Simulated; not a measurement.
# SeLuBr2Ag2, r2SCAN: a self-consistent calculation at fixed positions

Program: an electronic-structure code (development build), plane waves with its own PAW datasets. The cell is a stack of two films. It was generated, and needn't be a real material.

## Input

Lengths are in Å, energies in eV and positions fractional. Keys for the starting density, mixing and convergence are left out.

```yaml
crystal:
  lattice:
    - [3.935641, -0.006802, 0.006253]
    - [1.973711, -3.418286, 0.00483]
    - [0.016861, -0.005302, 10.679448]
  atoms:
    - { symbol: Se, position: [0.701854, 0.462102, 0.057937] }
    - { symbol: Lu, position: [0.466814, 0.088885, 0.207214] }
    - { symbol: Br, position: [0.086564, 0.750974, 0.409554] }
    - { symbol: Br, position: [0.721977, 0.481315, 0.721588] }
    - { symbol: Ag, position: [0.374572, 0.199021, 0.581237] }
    - { symbol: Ag, position: [0.084099, 0.759819, 0.904017] }
kpoints:
  mp_grid: { grid: [5, 5, 2], shift: [0.5, 0.5, 0.0] }
magnetization:
  spin_polarized: false
scf:
  occupations: { method: fermi_dirac, width: 0.0503 }
  lower_state_search: "off"
hamiltonian:
  pseudopotentials: { kind: paw }
  xc: r2scan
basis:
  ecutwfc: 500
```

## Result

- Free energy: -41019.5534 eV per cell, -6836.5922 eV per atom (its zero depends on the PAW datasets)
- Energy extrapolated to zero smearing: -41019.5416 eV per cell
- Valence electrons: 93
- k-points at the start of the run: 26
- Spin: not polarised

Electrons near each atom are the smooth valence density's integral over a sphere (radii in Å: Se 1.40, Lu 1.40, Br 1.40, Ag 1.40). The spheres may overlap, only waves up to 11 Å⁻¹ are summed, and the values aren't ionic charges.

| Atom | Electrons |
|---|---|
| Se 1 | 15.21 |
| Lu 2 | 22.84 |
| Br 3 | 6.15 |
| Br 4 | 6.16 |
| Ag 5 | 18.00 |
| Ag 6 | 17.91 |

Long-wave Fourier components of the smooth valence density, as its integral over the cell times exp(-iG·r), in electrons:

| h k l | d, Å | Re | Im |
|---|---|---|---|
| 0 0 1 | 10.679 | 13.3 | -6.38 |
| 0 0 2 | 5.340 | 3.66 | -16.2 |
| 0 0 3 | 3.560 | -9.54 | 23.0 |
| 1 1 0 | 3.415 | -12.9 | 13.4 |
| 0 1 0 | 3.415 | 5.77 | -8.72 |
| 1 0 0 | 3.405 | -16.9 | -7.55 |
| 1 1 1 | 3.256 | 13.8 | 7.07 |
| 0 1 1 | 3.254 | -18.1 | 2.98 |
| 0 1 -1 | 3.252 | 0.53 | 25.7 |
| 1 1 -1 | 3.250 | 18.2 | -17.9 |
| 1 0 1 | 3.246 | 12.3 | 30.7 |
| 1 0 -1 | 3.242 | 2.85 | -5.16 |
| 1 1 2 | 2.881 | 3.20 | 19.3 |
| 0 1 2 | 2.878 | -45.3 | 3.36 |

This state isn't known to be the ground state.
